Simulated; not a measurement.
# Nd2, r2SCAN +U: a self-consistent calculation at fixed positions

Program: an electronic-structure code (development build), plane waves with its own PAW datasets. The cell is a known structure type with other elements put in, then strained and with its atoms displaced. It was generated, and needn't be a real material.

## Input

Lengths are in Å, energies in eV and positions fractional. Keys for the starting density, mixing and convergence are left out.

```yaml
crystal:
  lattice:
    - [1.885205, 3.252863, 0.001839]
    - [-1.880152, 3.249945, -0.003261]
    - [0.008007, -0.00129, 5.905881]
  atoms:
    - { symbol: Nd, position: [0.328513, 0.320938, 0.246113], spin: 3.0 }
    - { symbol: Nd, position: [0.659363, 0.662059, 0.746702], spin: 3.0 }
kpoints:
  mp_grid: { grid: [6, 6, 3], shift: [0.0, 0.0, 0.0] }
magnetization:
  spin_polarized: true
scf:
  occupations: { method: fermi_dirac }
hamiltonian:
  pseudopotentials: { kind: paw }
  xc: r2scan
  hubbard:
    projectors: all-electron-ortho-atomic
    sites: [{ species: Nd, l: f, u: 5.81, j: 0.75 }]
basis:
  ecutwfc: 500
```

## Result

- Free energy: -14691.9467 eV per cell, -7345.9734 eV per atom (its zero depends on the PAW datasets)
- Energy extrapolated to zero smearing: -14691.9157 eV per cell
- Valence electrons: 28
- k-points at the start of the run: 56
- Spin: collinear
- Total spin moment of the cell: about 7.6 μB

Electrons near each atom are the smooth valence density's integral over a sphere (radii in Å: Nd 1.40). The spheres may overlap, only waves up to 11 Å⁻¹ are summed, and the values aren't ionic charges. The spin moments are the program's own, from other spheres that don't overlap.

| Atom | Electrons | Spin moment, μB |
|---|---|---|
| Nd 1 | 11.45 | 3.48 |
| Nd 2 | 11.45 | 3.48 |

Long-wave Fourier components of the smooth valence density, as the integral over the cell of the density times exp(-iG·r), in electrons:

| h k l | d, Å | Re | Im |
|---|---|---|---|
| 0 0 1 | 5.906 | 0.04 | 0.00 |
| 1 0 0 | 3.261 | -7.11 | -0.27 |
| 0 1 0 | 3.256 | -6.70 | -0.36 |
| 1 1 0 | 3.251 | -7.17 | -0.66 |
| 0 0 2 | 2.953 | -12.5 | -0.57 |
| 1 0 1 | 2.857 | -10.4 | -0.63 |
| 0 1 -1 | 2.855 | 10.6 | 0.33 |
| 1 0 -1 | 2.852 | 10.4 | 0.16 |
| 1 1 -1 | 2.849 | -10.3 | -0.71 |
| 0 1 1 | 2.849 | -10.5 | -0.80 |
| 1 1 1 | 2.848 | 10.2 | 1.17 |
| 1 0 2 | 2.191 | 4.02 | 0.34 |
| 0 1 -2 | 2.190 | 3.86 | 0.03 |
| 1 0 -2 | 2.187 | 4.06 | -0.03 |

This state isn't known to be the ground state. An open f shell has many self-consistent states, and a run often ends in a higher one.
